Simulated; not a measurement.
# Hg2Pd2Ba2, a composed functional: a self-consistent calculation at fixed positions

Program: an electronic-structure code (development build), plane waves with its own PAW datasets. The cell is a known structure type with other elements put in, then strained and with its atoms displaced. It was generated, and needn't be a real material.

## Input

Lengths are in Å, energies in eV and positions fractional. Keys for the starting density, mixing and convergence are left out.

```yaml
crystal:
  lattice:
    - [2.40092, 4.134841, -0.037327]
    - [-2.34763, 4.104074, 0.010505]
    - [-0.090465, -0.029288, 8.959865]
  atoms:
    - { symbol: Hg, position: [0.308025, 0.348402, 0.750732] }
    - { symbol: Hg, position: [0.659987, 0.677955, 0.243867] }
    - { symbol: Pd, position: [0.014352, 0.991858, 0.016459] }
    - { symbol: Pd, position: [0.020366, 0.007937, 0.496768] }
    - { symbol: Ba, position: [0.345345, 0.338592, 0.247616] }
    - { symbol: Ba, position: [0.64132, 0.68623, 0.738143] }
kpoints:
  mp_grid: { grid: [4, 5, 2], shift: [0.0, 0.0, 0.5] }
magnetization:
  spin_polarized: false
scf:
  occupations: { method: methfessel_paxton, width: 0.168 }
  lower_state_search: "off"
hamiltonian:
  pseudopotentials: { kind: paw }
  xc: { exchange: { slater: 0.45, pbe: 0.55 }, correlation: pbe }
basis:
  ecutwfc: 420
```

## Result

- Free energy: -52748.7404 eV per cell, -8791.4567 eV per atom (its zero depends on the PAW datasets)
- Energy extrapolated to zero smearing: -52748.7402 eV per cell
- Valence electrons: 96
- k-points at the start of the run: 20
- Spin: not polarised

Electrons near each atom are the smooth valence density's integral over a sphere (radii in Å: Hg 1.40, Pd 1.40, Ba 1.40). The spheres may overlap, only waves up to 11 Å⁻¹ are summed, and the values aren't ionic charges.

| Atom | Electrons |
|---|---|
| Hg 1 | 18.75 |
| Hg 2 | 18.76 |
| Pd 3 | 17.02 |
| Pd 4 | 17.04 |
| Ba 5 | 7.55 |
| Ba 6 | 7.53 |

Long-wave Fourier components of the smooth valence density, as its integral over the cell times exp(-iG·r), in electrons:

| h k l | d, Å | Re | Im |
|---|---|---|---|
| 0 0 1 | 8.958 | 0.21 | -2.14 |
| 0 0 2 | 4.479 | -14.3 | -4.58 |
| 1 0 0 | 4.136 | 8.14 | -4.78 |
| 1 1 0 | 4.119 | 6.93 | -3.20 |
| 0 1 0 | 4.091 | 7.84 | 1.69 |
| 1 0 -1 | 3.785 | -18.4 | -0.05 |
| 1 1 -1 | 3.752 | 16.0 | 4.24 |
| 0 1 1 | 3.741 | 16.4 | -1.65 |
| 1 1 1 | 3.733 | -16.1 | -0.57 |
| 1 0 1 | 3.726 | 17.9 | 1.23 |
| 0 1 -1 | 3.701 | -16.8 | 4.48 |
| 1 0 -2 | 3.071 | 37.8 | -0.08 |
| 0 1 2 | 3.042 | 40.8 | -2.59 |
| 1 1 -2 | 3.042 | 41.0 | -1.23 |

This state isn't known to be the ground state.
